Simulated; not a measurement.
# Rh6Tb8, r2SCAN: a self-consistent calculation at fixed positions

Program: an electronic-structure code (development build), plane waves with its own PAW datasets. The cell is a known structure type with other elements put in, at an estimated volume. It was generated, and needn't be a real material.

## Input

Lengths are in Å, energies in eV and positions fractional. Keys for the starting density, mixing and convergence are left out.

```yaml
crystal:
  lattice:
    - [-4.277825, 4.277825, 4.277825]
    - [4.277825, -4.277825, 4.277825]
    - [4.277825, 4.277825, -4.277825]
  atoms:
    - { symbol: Rh, position: [0.25, 0.625, 0.375] }
    - { symbol: Rh, position: [0.375, 0.25, 0.625] }
    - { symbol: Rh, position: [0.75, 0.875, 0.125] }
    - { symbol: Rh, position: [0.125, 0.75, 0.875] }
    - { symbol: Rh, position: [0.625, 0.375, 0.25] }
    - { symbol: Rh, position: [0.875, 0.125, 0.75] }
    - { symbol: Tb, position: [0.114, 0.114, 0.114] }
    - { symbol: Tb, position: [0.886, 0.5, 0.0] }
    - { symbol: Tb, position: [0.5, 0.0, 0.386] }
    - { symbol: Tb, position: [0.0, 0.886, 0.5] }
    - { symbol: Tb, position: [0.386, 0.5, 0.0] }
    - { symbol: Tb, position: [0.614, 0.614, 0.614] }
    - { symbol: Tb, position: [0.0, 0.386, 0.5] }
    - { symbol: Tb, position: [0.5, 0.0, 0.886] }
kpoints:
  mp_grid: { grid: [3, 3, 3], shift: [0.5, 0.5, 0.5] }
magnetization:
  spin_polarized: false
scf:
  occupations: { method: fermi_dirac }
  lower_state_search: standard
hamiltonian:
  pseudopotentials: { kind: paw }
  xc: r2scan
basis:
  ecutwfc: 500
```

## Result

- Free energy: -118111.4938 eV per cell, -8436.5353 eV per atom (its zero depends on the PAW datasets)
- Energy extrapolated to zero smearing: -118111.0616 eV per cell
- Valence electrons: 254
- k-points at the start of the run: 4
- Spin: not polarised

Electrons near each atom are the smooth valence density's integral over a sphere (radii in Å: Rh 1.40, Tb 1.40). The spheres may overlap, only waves up to 11 Å⁻¹ are summed, and the values aren't ionic charges.

| Atom | Electrons |
|---|---|
| Rh 1 | 16.42 |
| Rh 2 | 16.42 |
| Rh 3 | 16.42 |
| Rh 4 | 16.42 |
| Rh 5 | 16.42 |
| Rh 6 | 16.42 |
| Tb 7 | 16.92 |
| Tb 8 | 16.92 |
| Tb 9 | 16.92 |
| Tb 10 | 16.92 |
| Tb 11 | 16.92 |
| Tb 12 | 16.92 |
| Tb 13 | 16.92 |
| Tb 14 | 16.92 |

Long-wave Fourier components of the smooth valence density, as its integral over the cell times exp(-iG·r), in electrons:

| h k l | d, Å | Re | Im |
|---|---|---|---|
| 0 1 1 | 3.493 | 2.00 | 8.76 |
| 0 1 -2 | 3.493 | 2.00 | 8.76 |
| 0 2 -1 | 3.493 | -2.00 | 8.76 |
| 1 0 1 | 3.493 | 2.00 | 8.76 |
| 1 0 -2 | 3.493 | -2.00 | -8.76 |
| 1 1 0 | 3.493 | 2.00 | 8.76 |
| 1 1 -2 | 3.493 | -2.00 | -8.76 |
| 1 -2 0 | 3.493 | 2.00 | 8.76 |
| 1 -2 1 | 3.493 | -2.00 | -8.76 |
| 2 0 -1 | 3.493 | 2.00 | -8.76 |
| 2 -1 0 | 3.493 | -2.00 | 8.76 |
| 2 -1 -1 | 3.493 | -2.00 | 8.76 |
| 0 0 2 | 3.025 | 31.4 | 0.00 |
| 0 2 0 | 3.025 | 31.4 | 0.00 |

This state isn't known to be the ground state.
